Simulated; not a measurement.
# Cd2Sb4Se8, a composed functional: a self-consistent calculation at fixed positions

Program: an electronic-structure code (development build), plane waves with its own PAW datasets. The cell is a known structure type with other elements put in, then strained and with its atoms displaced. It was generated, and needn't be a real material.

## Input

Lengths are in Å, energies in eV and positions fractional. Keys for the starting density, mixing and convergence are left out.

```yaml
crystal:
  lattice:
    - [0.130249, 5.808856, 5.783337]
    - [5.915245, 0.193323, 5.720264]
    - [6.091953, 5.922492, 0.016614]
  atoms:
    - { symbol: Cd, position: [0.992209, 0.972717, 0.021862] }
    - { symbol: Cd, position: [0.289403, 0.287596, 0.185143] }
    - { symbol: Sb, position: [0.639907, 0.65352, 0.636158] }
    - { symbol: Sb, position: [0.139957, 0.64709, 0.633928] }
    - { symbol: Sb, position: [0.584622, 0.611723, 0.12043] }
    - { symbol: Sb, position: [0.595271, 0.160293, 0.670881] }
    - { symbol: Se, position: [0.420459, 0.367173, 0.360786] }
    - { symbol: Se, position: [0.397195, 0.865052, 0.870833] }
    - { symbol: Se, position: [0.330721, 0.38366, 0.845439] }
    - { symbol: Se, position: [0.830633, 0.429391, 0.863786] }
    - { symbol: Se, position: [0.846111, 0.365054, 0.381678] }
    - { symbol: Se, position: [0.864619, 0.898633, 0.859128] }
    - { symbol: Se, position: [0.371429, 0.86716, 0.349745] }
    - { symbol: Se, position: [0.88445, 0.874538, 0.376006] }
kpoints:
  mp_grid: { grid: [3, 3, 3], shift: [0.0, 0.0, 0.0] }
magnetization:
  spin_polarized: false
scf:
  occupations: { method: cold, width: 0.0117 }
  lower_state_search: "off"
hamiltonian:
  pseudopotentials: { kind: paw }
  xc: { exchange: r2scan, correlation: pbe }
basis:
  ecutwfc: 500
```

## Result

- Free energy: -86352.4599 eV per cell, -6168.0329 eV per atom (its zero depends on the PAW datasets)
- Energy extrapolated to zero smearing: -86352.4599 eV per cell
- Valence electrons: 228
- k-points at the start of the run: 14
- Spin: not polarised

Electrons near each atom are the smooth valence density's integral over a sphere (radii in Å: Cd 1.40, Sb 1.40, Se 1.40). The spheres may overlap, only waves up to 11 Å⁻¹ are summed, and the values aren't ionic charges.

| Atom | Electrons |
|---|---|
| Cd 1 | 18.71 |
| Cd 2 | 18.63 |
| Sb 3 | 13.00 |
| Sb 4 | 13.01 |
| Sb 5 | 13.12 |
| Sb 6 | 13.02 |
| Se 7 | 15.19 |
| Se 8 | 15.21 |
| Se 9 | 15.47 |
| Se 10 | 15.22 |
| Se 11 | 14.99 |
| Se 12 | 15.10 |
| Se 13 | 15.03 |
| Se 14 | 15.10 |

Long-wave Fourier components of the smooth valence density, as its integral over the cell times exp(-iG·r), in electrons:

| h k l | d, Å | Re | Im |
|---|---|---|---|
| 1 1 1 | 6.843 | -7.51 | -11.4 |
| 0 0 1 | 6.815 | 8.92 | 4.55 |
| 1 0 0 | 6.646 | -14.0 | 3.85 |
| 0 1 0 | 6.548 | -6.60 | 7.09 |
| 0 1 1 | 5.932 | -2.43 | -2.62 |
| 1 0 1 | 5.763 | -5.97 | -4.50 |
| 1 1 0 | 5.743 | 10.3 | 12.3 |
| 1 1 2 | 4.246 | 31.3 | -4.95 |
| 1 0 -1 | 4.144 | 26.3 | -9.49 |
| 1 2 1 | 4.109 | 31.2 | 21.1 |
| 2 1 1 | 4.097 | 28.6 | 25.7 |
| 0 1 -1 | 4.039 | 28.4 | -0.34 |
| 1 -1 0 | 4.029 | 32.9 | -8.23 |
| 0 1 2 | 3.614 | 18.4 | 27.3 |

This state isn't known to be the ground state.
